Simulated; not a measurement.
# Hf2, r2SCAN: a self-consistent calculation at fixed positions

Program: an electronic-structure code (development build), plane waves with its own PAW datasets. The cell is a known structure type with other elements put in, then strained and with its atoms displaced. It was generated, and needn't be a real material.

## Input

Lengths are in Å, energies in eV and positions fractional. Keys for the starting density, mixing and convergence are left out.

```yaml
crystal:
  lattice:
    - [3.382862, 0.018111, -0.007802]
    - [-1.675746, 2.79013, 0.013522]
    - [-0.012433, 0.017704, 5.250848]
  atoms:
    - { symbol: Hf, position: [0.340734, 0.701437, 0.20877] }
    - { symbol: Hf, position: [0.646932, 0.319947, 0.695997] }
kpoints:
  mp_grid: { grid: [6, 6, 4], shift: [0.5, 0.0, 0.0] }
magnetization:
  spin_polarized: false
scf:
  occupations: { method: fermi_dirac }
  lower_state_search: "off"
hamiltonian:
  pseudopotentials: { kind: paw }
  xc: r2scan
basis:
  ecutwfc: 500
```

## Result

- Free energy: -31465.9237 eV per cell, -15732.9618 eV per atom (its zero depends on the PAW datasets)
- Energy extrapolated to zero smearing: -31465.8982 eV per cell
- Valence electrons: 52
- k-points at the start of the run: 72
- Spin: not polarised

Electrons near each atom are the smooth valence density's integral over a sphere (radii in Å: Hf 1.40). The spheres may overlap, only waves up to 11 Å⁻¹ are summed, and the values aren't ionic charges.

| Atom | Electrons |
|---|---|
| Hf 1 | 23.82 |
| Hf 2 | 23.82 |

Long-wave Fourier components of the smooth valence density, as its integral over the cell times exp(-iG·r), in electrons:

| h k l | d, Å | Re | Im |
|---|---|---|---|
| 0 0 1 | 5.251 | -1.73 | -0.53 |
| 1 0 0 | 2.909 | -19.4 | -0.75 |
| 1 -1 0 | 2.881 | -18.7 | -1.98 |
| 0 1 0 | 2.799 | -12.0 | 0.81 |
| 0 0 2 | 2.625 | -25.9 | -17.7 |
| 1 0 -1 | 2.545 | 24.9 | -6.64 |
| 1 0 1 | 2.544 | -23.0 | -8.07 |
| 1 -1 -1 | 2.534 | -24.2 | 4.73 |
| 1 -1 1 | 2.518 | 23.8 | 10.2 |
| 0 1 1 | 2.477 | 27.5 | 6.50 |
| 0 1 -1 | 2.463 | -25.5 | 9.77 |
| 1 0 -2 | 1.950 | 10.2 | -6.40 |
| 1 0 2 | 1.949 | 12.1 | 8.99 |
| 1 -1 -2 | 1.948 | 13.0 | -6.98 |

This state isn't known to be the ground state.
